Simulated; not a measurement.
# Sn4Cr4Dy2, a composed functional: a self-consistent calculation at fixed positions

Program: an electronic-structure code (development build), plane waves with its own PAW datasets. The cell is disordered. It was generated, and needn't be a real material.

## Input

Lengths are in Å, energies in eV and positions fractional. Keys for the starting density, mixing and convergence are left out.

```yaml
crystal:
  lattice:
    - [5.68553, 0.156798, 0.145256]
    - [-0.358461, 5.448311, 1.16281]
    - [0.899165, 0.227358, 6.655547]
  atoms:
    - { symbol: Sn, position: [0.147394, 0.446277, 0.502633] }
    - { symbol: Sn, position: [0.565331, 0.674591, 0.962416] }
    - { symbol: Cr, position: [0.485216, 0.075222, 0.702968] }
    - { symbol: Cr, position: [0.757329, 0.676359, 0.581203] }
    - { symbol: Dy, position: [0.075108, 0.862252, 0.120313] }
    - { symbol: Dy, position: [0.747292, 0.345847, 0.299761] }
    - { symbol: Sn, position: [0.803318, 0.237166, 0.888876] }
    - { symbol: Sn, position: [0.142217, 0.972038, 0.515377] }
    - { symbol: Cr, position: [0.524949, 0.870668, 0.283103] }
    - { symbol: Cr, position: [0.245097, 0.370731, 0.896251] }
kpoints:
  mp_grid: { grid: [3, 4, 3], shift: [0.5, 0.5, 0.5] }
magnetization:
  spin_polarized: false
scf:
  occupations: { method: fermi_dirac }
  lower_state_search: standard
hamiltonian:
  pseudopotentials: { kind: paw }
  xc: { exchange: r2scan, correlation: pbesol }
basis:
  ecutwfc: 500
```

## Result

- Free energy: -58977.6706 eV per cell, -5897.7671 eV per atom (its zero depends on the PAW datasets)
- Energy extrapolated to zero smearing: -58977.2628 eV per cell
- Valence electrons: 152
- k-points at the start of the run: 18
- Spin: not polarised

Electrons near each atom are the smooth valence density's integral over a sphere (radii in Å: Sn 1.40, Cr 1.40, Dy 1.40). The spheres may overlap, only waves up to 11 Å⁻¹ are summed, and the values aren't ionic charges.

| Atom | Electrons |
|---|---|
| Sn 1 | 12.53 |
| Sn 2 | 12.64 |
| Cr 3 | 13.32 |
| Cr 4 | 13.33 |
| Dy 5 | 17.96 |
| Dy 6 | 17.99 |
| Sn 7 | 12.50 |
| Sn 8 | 12.57 |
| Cr 9 | 13.30 |
| Cr 10 | 13.22 |

Long-wave Fourier components of the smooth valence density, as its integral over the cell times exp(-iG·r), in electrons:

| h k l | d, Å | Re | Im |
|---|---|---|---|
| 0 0 1 | 6.441 | -3.07 | -3.32 |
| 1 0 0 | 5.602 | -1.15 | 7.35 |
| 0 1 0 | 5.418 | 3.00 | 1.32 |
| 0 1 1 | 4.742 | 13.2 | -3.91 |
| 1 0 1 | 4.641 | 3.59 | -8.76 |
| 1 -1 0 | 4.042 | -6.45 | -6.42 |
| 1 0 -1 | 3.907 | -11.0 | 6.48 |
| 1 1 0 | 3.762 | -1.57 | -15.5 |
| 1 1 1 | 3.739 | 9.58 | -19.0 |
| 0 1 -1 | 3.730 | -13.2 | 2.59 |
| 1 -1 -1 | 3.510 | 14.9 | -0.84 |
| 1 -1 1 | 3.343 | -1.99 | 21.3 |
| 0 0 2 | 3.220 | 7.04 | 4.78 |
| 0 1 2 | 3.115 | 16.1 | -6.88 |

This state isn't known to be the ground state.
